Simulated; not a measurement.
# F6Rb2KCr, a composed functional: a self-consistent calculation at fixed positions

Program: an electronic-structure code (development build), plane waves with its own PAW datasets. The cell matches entry 1532268 of the Crystallography Open Database, at 0.986 times its volume per atom.

## Input

Lengths are in Å, energies in eV and positions fractional. Keys for the starting density, mixing and convergence are left out.

```yaml
crystal:
  lattice:
    - [0.0, 4.38801875, 4.38801875]
    - [4.38801875, 0.0, 4.38801875]
    - [4.38801875, 4.38801875, 0.0]
  atoms:
    - { symbol: F, position: [0.78, 0.22, 0.22] }
    - { symbol: F, position: [0.22, 0.78, 0.22] }
    - { symbol: F, position: [0.22, 0.78, 0.78] }
    - { symbol: F, position: [0.78, 0.22, 0.78] }
    - { symbol: F, position: [0.22, 0.22, 0.78] }
    - { symbol: F, position: [0.78, 0.78, 0.22] }
    - { symbol: Rb, position: [0.25, 0.25, 0.25] }
    - { symbol: Rb, position: [0.75, 0.75, 0.75] }
    - { symbol: K, position: [0.5, 0.5, 0.5] }
    - { symbol: Cr, position: [0.0, 0.0, 0.0] }
kpoints:
  mp_grid: { grid: [4, 4, 4], shift: [0.0, 0.0, 0.0] }
magnetization:
  spin_polarized: false
scf:
  occupations: { method: fermi_dirac }
  lower_state_search: "off"
hamiltonian:
  pseudopotentials: { kind: paw }
  xc:
    exchange: { pbe: { weight: 1.0, kappa: 0.526, mu: 0.27 } }
    correlation: lyp
basis:
  ecutwfc: 420
```

## Result

- Free energy: -16384.8303 eV per cell, -1638.4830 eV per atom (its zero depends on the PAW datasets)
- Energy extrapolated to zero smearing: -16384.6252 eV per cell
- Valence electrons: 83
- k-points at the start of the run: 8
- Spin: not polarised

Electrons near each atom are the smooth valence density's integral over a sphere (radii in Å: F 0.96, Rb 1.40, K 1.40, Cr 1.40). The spheres may overlap, only waves up to 11 Å⁻¹ are summed, and the values aren't ionic charges.

| Atom | Electrons |
|---|---|
| F 1 | 6.70 |
| F 2 | 6.70 |
| F 3 | 6.70 |
| F 4 | 6.70 |
| F 5 | 6.70 |
| F 6 | 6.70 |
| Rb 7 | 7.42 |
| Rb 8 | 7.42 |
| K 9 | 7.97 |
| Cr 10 | 14.18 |

Long-wave Fourier components of the smooth valence density, as its integral over the cell times exp(-iG·r), in electrons:

| h k l | d, Å | Re | Im |
|---|---|---|---|
| 0 0 1 | 5.067 | 11.9 | 0.00 |
| 0 1 0 | 5.067 | 11.9 | 0.00 |
| 1 0 0 | 5.067 | 11.9 | 0.00 |
| 1 1 1 | 5.067 | 11.9 | 0.00 |
| 0 1 1 | 4.388 | 19.3 | 0.00 |
| 1 0 1 | 4.388 | 19.3 | 0.00 |
| 1 1 0 | 4.388 | 19.3 | 0.00 |
| 1 2 1 | 3.103 | 13.7 | 0.00 |
| 2 1 1 | 3.103 | 13.7 | 0.00 |
| 0 1 -1 | 3.103 | 13.7 | 0.00 |
| 1 0 -1 | 3.103 | 13.7 | 0.00 |
| 1 1 2 | 3.103 | 13.7 | 0.00 |
| 1 -1 0 | 3.103 | 13.7 | 0.00 |
| 0 1 2 | 2.646 | 2.35 | 0.00 |

This state isn't known to be the ground state.
